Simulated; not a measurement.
# Rb2CrCl4, PBEsol with spin-orbit coupling: a self-consistent calculation at fixed positions

Program: an electronic-structure code (development build), plane waves with its own PAW datasets. The cell is strained, with displaced atoms. It was generated, and needn't be a real material.

## Input

Lengths are in Å, energies in eV and positions fractional. Keys for the starting density, mixing and convergence are left out.

```yaml
crystal:
  lattice:
    - [-0.037835, 5.066867, 0.030866]
    - [5.112834, -0.037835, 0.000891]
    - [2.536132, 2.467188, -7.691374]
  atoms:
    - { symbol: Rb, position: [0.335515, 0.337085, 0.301322] }
    - { symbol: Rb, position: [0.637915, 0.616455, 0.714888] }
    - { symbol: Cr, position: [0.982217, 0.963435, 0.012665], spin: 3, spin_axis: [-0.00747, 0.99995, 0.00609] }
    - { symbol: Cl, position: [0.640152, 0.120422, 0.713127] }
    - { symbol: Cl, position: [0.127927, 0.605073, 0.729999] }
    - { symbol: Cl, position: [0.339785, 0.834038, 0.318891] }
    - { symbol: Cl, position: [0.830449, 0.392105, 0.300481] }
kpoints:
  mp_grid: { grid: [4, 4, 3], shift: [0.0, 0.5, 0.0] }
magnetization:
  noncollinear: true
  spin_orbit: true
scf:
  occupations: { method: fermi_dirac }
hamiltonian:
  pseudopotentials: { kind: paw_fr }
  xc: pbesol
basis:
  ecutwfc: 420
```

## Result

- Free energy: -14028.1536 eV per cell, -2004.0219 eV per atom (its zero depends on the PAW datasets)
- Energy extrapolated to zero smearing: -14028.0370 eV per cell
- Valence electrons: 60
- k-points at the start of the run: 48
- Spin: spinor wavefunctions
- Total spin moment of the cell: about (0.0, 4.4, 0.0) μB

Electrons near each atom are the smooth valence density's integral over a sphere (radii in Å: Rb 1.40, Cr 1.40, Cl 1.28). The spheres may overlap, only waves up to 11 Å⁻¹ are summed, and the values aren't ionic charges. The spin moments are the program's own, under a smooth weight round each atom that overlaps its neighbours', so an atom can show some of a neighbour's spin and they needn't add up to the total.

| Atom | Electrons | Spin moment (x, y, z), μB |
|---|---|---|
| Rb 1 | 7.77 | 0.00, -0.01, 0.00 |
| Rb 2 | 7.77 | 0.00, -0.02, 0.00 |
| Cr 3 | 12.47 | -0.03, 3.81, 0.02 |
| Cl 4 | 6.25 | 0.00, -0.04, 0.00 |
| Cl 5 | 6.23 | 0.00, -0.06, 0.00 |
| Cl 6 | 6.25 | 0.00, -0.04, 0.00 |
| Cl 7 | 6.24 | 0.00, -0.06, 0.00 |

Long-wave Fourier components of the smooth valence density, as its integral over the cell times exp(-iG·r), in electrons:

| h k l | d, Å | Re | Im |
|---|---|---|---|
| 0 0 1 | 7.707 | 1.59 | -0.12 |
| 0 1 0 | 4.853 | 1.32 | 2.36 |
| 0 1 1 | 4.852 | 5.34 | 1.72 |
| 1 0 0 | 4.830 | 4.07 | 1.12 |
| 1 0 1 | 4.795 | 4.36 | 0.60 |
| 0 0 2 | 3.853 | -14.7 | 2.41 |
| 1 0 -1 | 3.630 | 20.4 | 2.86 |
| 1 -1 0 | 3.626 | 3.14 | -2.20 |
| 0 1 -1 | 3.625 | 17.8 | 3.70 |
| 0 1 2 | 3.623 | 19.9 | 0.12 |
| 1 0 2 | 3.586 | 20.4 | -1.35 |
| 1 1 1 | 3.572 | 2.62 | 3.19 |
| 1 -1 -1 | 3.291 | 13.2 | 0.50 |
| 1 -1 1 | 3.270 | 9.57 | -2.14 |

This state isn't known to be the ground state.
